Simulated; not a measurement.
# H4IO6, PBE: a self-consistent calculation at fixed positions

Program: an electronic-structure code (development build), plane waves with its own PAW datasets. The cell is a known structure type with other elements put in, then strained and with its atoms displaced. It was generated, and needn't be a real material.

## Input

Lengths are in Å, energies in eV and positions fractional. Keys for the starting density, mixing and convergence are left out.

```yaml
crystal:
  lattice:
    - [4.597448, -0.051458, 0.023379]
    - [2.186411, 4.569741, -0.017826]
    - [1.260668, 1.849435, 4.903391]
  atoms:
    - { symbol: H, position: [0.993117, 0.004716, 0.996015] }
    - { symbol: I, position: [0.525661, 0.521372, 0.477912] }
    - { symbol: O, position: [0.784789, 0.423736, 0.7375] }
    - { symbol: O, position: [0.54169, 0.886611, 0.319881] }
    - { symbol: O, position: [0.504083, 0.133183, 0.666334] }
    - { symbol: H, position: [0.687843, 0.133603, 0.692561] }
    - { symbol: O, position: [0.264637, 0.576897, 0.235049] }
    - { symbol: O, position: [0.877947, 0.33816, 0.279373] }
    - { symbol: H, position: [0.943395, 0.272327, 0.446813] }
    - { symbol: O, position: [0.171024, 0.670537, 0.693569] }
    - { symbol: H, position: [0.208212, 0.546085, 0.891687] }
kpoints:
  mp_grid: { grid: [4, 4, 4], shift: [0.0, 0.0, 0.0] }
magnetization:
  spin_polarized: false
scf:
  occupations: { method: fermi_dirac }
  lower_state_search: "off"
hamiltonian:
  pseudopotentials: { kind: paw }
  xc: pbe
basis:
  ecutwfc: 420
```

## Result

- Free energy: -10962.4831 eV per cell, -996.5894 eV per atom (its zero depends on the PAW datasets)
- Energy extrapolated to zero smearing: -10962.4099 eV per cell
- Valence electrons: 57
- k-points at the start of the run: 36
- Spin: not polarised

Electrons near each atom are the smooth valence density's integral over a sphere (radii in Å: H 0.66, I 1.40, O 0.95). The spheres may overlap, only waves up to 11 Å⁻¹ are summed, and the values aren't ionic charges.

| Atom | Electrons |
|---|---|
| H 1 | 0.30 |
| I 2 | 17.74 |
| O 3 | 5.66 |
| O 4 | 5.74 |
| O 5 | 5.99 |
| H 6 | 1.38 |
| O 7 | 5.62 |
| O 8 | 5.99 |
| H 9 | 1.31 |
| O 10 | 5.90 |
| H 11 | 0.93 |

Long-wave Fourier components of the smooth valence density, as its integral over the cell times exp(-iG·r), in electrons:

| h k l | d, Å | Re | Im |
|---|---|---|---|
| 0 0 1 | 4.909 | -20.6 | -1.40 |
| 0 1 0 | 4.304 | -19.0 | 0.36 |
| 1 0 0 | 4.157 | -14.3 | 2.68 |
| 0 1 1 | 4.004 | 12.5 | 0.89 |
| 1 1 0 | 3.758 | 11.9 | -2.49 |
| 1 1 1 | 3.733 | -14.4 | 3.40 |
| 1 0 1 | 3.299 | 12.2 | -1.65 |
| 1 0 -1 | 3.060 | 13.3 | -4.16 |
| 0 1 -1 | 2.788 | 4.94 | -1.51 |
| 1 -1 0 | 2.558 | -8.83 | 2.57 |
| 1 1 -1 | 2.557 | -0.69 | 2.26 |
| 0 1 2 | 2.550 | -2.46 | 0.05 |
| 1 1 2 | 2.534 | 14.4 | -1.74 |
| 1 2 1 | 2.503 | 0.63 | -0.82 |

This state isn't known to be the ground state.
